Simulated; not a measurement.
# La4Zn10Sn2, a composed functional: a self-consistent calculation at fixed positions

Program: an electronic-structure code (development build), plane waves with its own PAW datasets. The cell is a crystal's, with a point defect. It was generated, and needn't be a real material.

## Input

Lengths are in Å, energies in eV and positions fractional. Keys for the starting density, mixing and convergence are left out.

```yaml
crystal:
  lattice:
    - [4.566727, 0.003565, 0.023059]
    - [2.276801, -8.351832, 0.015772]
    - [-0.046284, 0.004626, -9.187459]
  atoms:
    - { symbol: La, position: [0.795659, 0.37821, 0.741909] }
    - { symbol: La, position: [0.257553, 0.554546, 0.24915] }
    - { symbol: La, position: [0.96072, 0.977036, 0.009987] }
    - { symbol: La, position: [0.939682, 0.052006, 0.474801] }
    - { symbol: Zn, position: [0.395729, 0.122702, 0.741396] }
    - { symbol: Sn, position: [0.500145, 0.929503, 0.250981] }
    - { symbol: Zn, position: [0.161228, 0.630067, 0.895064] }
    - { symbol: Zn, position: [0.847348, 0.368693, 0.364352] }
    - { symbol: Zn, position: [0.845548, 0.405745, 0.131783] }
    - { symbol: Zn, position: [0.108891, 0.641934, 0.648327] }
    - { symbol: Zn, position: [0.318144, 0.337312, 0.976337] }
    - { symbol: Zn, position: [0.743256, 0.69954, 0.501737] }
    - { symbol: Zn, position: [0.693583, 0.679933, 0.023775] }
    - { symbol: Sn, position: [0.316713, 0.278625, 0.517319] }
    - { symbol: Zn, position: [0.583409, 0.801643, 0.723342] }
    - { symbol: Zn, position: [0.344428, 0.185292, 0.260979] }
kpoints:
  mp_grid: { grid: [4, 2, 2], shift: [0.5, 0.5, 0.0] }
magnetization:
  spin_polarized: false
scf:
  occupations: { method: fermi_dirac, width: 0.039 }
  lower_state_search: "off"
hamiltonian:
  pseudopotentials: { kind: paw }
  xc: { exchange: r2scan, correlation: pbe }
basis:
  ecutwfc: 500
```

## Result

- Free energy: -70383.8575 eV per cell, -4398.9911 eV per atom (its zero depends on the PAW datasets)
- Energy extrapolated to zero smearing: -70383.8379 eV per cell
- Valence electrons: 192
- k-points at the start of the run: 8
- Spin: not polarised

Electrons near each atom are the smooth valence density's integral over a sphere (radii in Å: La 1.40, Zn 1.40, Sn 1.40). The spheres may overlap, only waves up to 11 Å⁻¹ are summed, and the values aren't ionic charges.

| Atom | Electrons |
|---|---|
| La 1 | 8.22 |
| La 2 | 8.28 |
| La 3 | 8.14 |
| La 4 | 8.29 |
| Zn 5 | 11.36 |
| Sn 6 | 12.64 |
| Zn 7 | 11.46 |
| Zn 8 | 11.71 |
| Zn 9 | 11.63 |
| Zn 10 | 11.57 |
| Zn 11 | 11.26 |
| Zn 12 | 11.47 |
| Zn 13 | 11.30 |
| Sn 14 | 12.71 |
| Zn 15 | 11.23 |
| Zn 16 | 11.81 |

Long-wave Fourier components of the smooth valence density, as its integral over the cell times exp(-iG·r), in electrons:

| h k l | d, Å | Re | Im |
|---|---|---|---|
| 0 0 1 | 9.187 | -3.09 | -3.21 |
| 0 1 0 | 8.354 | -18.2 | -5.96 |
| 0 1 -1 | 6.184 | 8.78 | 10.1 |
| 0 1 1 | 6.178 | -25.8 | 5.74 |
| 0 0 2 | 4.594 | -3.60 | -4.99 |
| 1 0 0 | 4.407 | -6.87 | -3.47 |
| 1 1 0 | 4.403 | -45.0 | -1.52 |
| 0 2 0 | 4.177 | -19.9 | -4.25 |
| 0 1 -2 | 4.027 | -22.6 | 3.12 |
| 0 1 2 | 4.023 | -4.84 | 6.18 |
| 1 0 -1 | 3.988 | -8.23 | -4.61 |
| 1 1 -1 | 3.986 | 24.7 | 3.11 |
| 1 0 1 | 3.959 | 6.70 | -3.26 |
| 1 1 1 | 3.955 | -9.43 | 3.63 |

This state isn't known to be the ground state.
